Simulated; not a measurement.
# Au3Yb, a composed functional: a self-consistent calculation at fixed positions

Program: an electronic-structure code (development build), plane waves with its own PAW datasets. The cell is a known structure type with other elements put in, at an estimated volume. It was generated, and needn't be a real material.

## Input

Lengths are in Å, energies in eV and positions fractional. Keys for the starting density, mixing and convergence are left out.

```yaml
crystal:
  lattice:
    - [4.391916, 0.0, 0.0]
    - [0.0, 4.391916, 0.0]
    - [0.0, 0.0, 4.391916]
  atoms:
    - { symbol: Au, position: [0.0, 0.5, 0.5] }
    - { symbol: Au, position: [0.5, 0.0, 0.5] }
    - { symbol: Au, position: [0.5, 0.5, 0.0] }
    - { symbol: Yb, position: [0.0, 0.0, 0.0] }
kpoints:
  mp_grid: { grid: [4, 4, 4], shift: [0.0, 0.0, 0.0] }
magnetization:
  spin_polarized: false
scf:
  occupations: { method: tetrahedron }
  lower_state_search: standard
hamiltonian:
  pseudopotentials: { kind: paw }
  xc: { exchange: r2scan, correlation: pbe }
basis:
  ecutwfc: 500
```

## Result

- Free energy: -53290.7897 eV per cell, -13322.6974 eV per atom (its zero depends on the PAW datasets)
- Valence electrons: 81
- k-points at the start of the run: 10
- Spin: not polarised

Electrons near each atom are the smooth valence density's integral over a sphere (radii in Å: Au 1.40, Yb 1.40). The spheres may overlap, only waves up to 11 Å⁻¹ are summed, and the values aren't ionic charges.

| Atom | Electrons |
|---|---|
| Au 1 | 17.81 |
| Au 2 | 17.81 |
| Au 3 | 17.81 |
| Yb 4 | 22.01 |

Long-wave Fourier components of the smooth valence density, as the integral over the cell of the density times exp(-iG·r), in electrons:

| h k l | d, Å | Re | Im |
|---|---|---|---|
| 0 0 1 | 4.392 | 4.47 | 0.00 |
| 0 1 0 | 4.392 | 4.47 | 0.00 |
| 1 0 0 | 4.392 | 4.47 | 0.00 |
| 0 1 1 | 3.106 | 4.66 | 0.00 |
| 0 1 -1 | 3.106 | 4.66 | 0.00 |
| 1 0 1 | 3.106 | 4.66 | 0.00 |
| 1 0 -1 | 3.106 | 4.66 | 0.00 |
| 1 1 0 | 3.106 | 4.66 | 0.00 |
| 1 -1 0 | 3.106 | 4.66 | 0.00 |
| 1 1 1 | 2.536 | 44.3 | 0.00 |
| 1 1 -1 | 2.536 | 44.3 | 0.00 |
| 1 -1 1 | 2.536 | 44.3 | 0.00 |
| 1 -1 -1 | 2.536 | 44.3 | 0.00 |
| 0 0 2 | 2.196 | 37.7 | 0.00 |

This state isn't known to be the ground state.
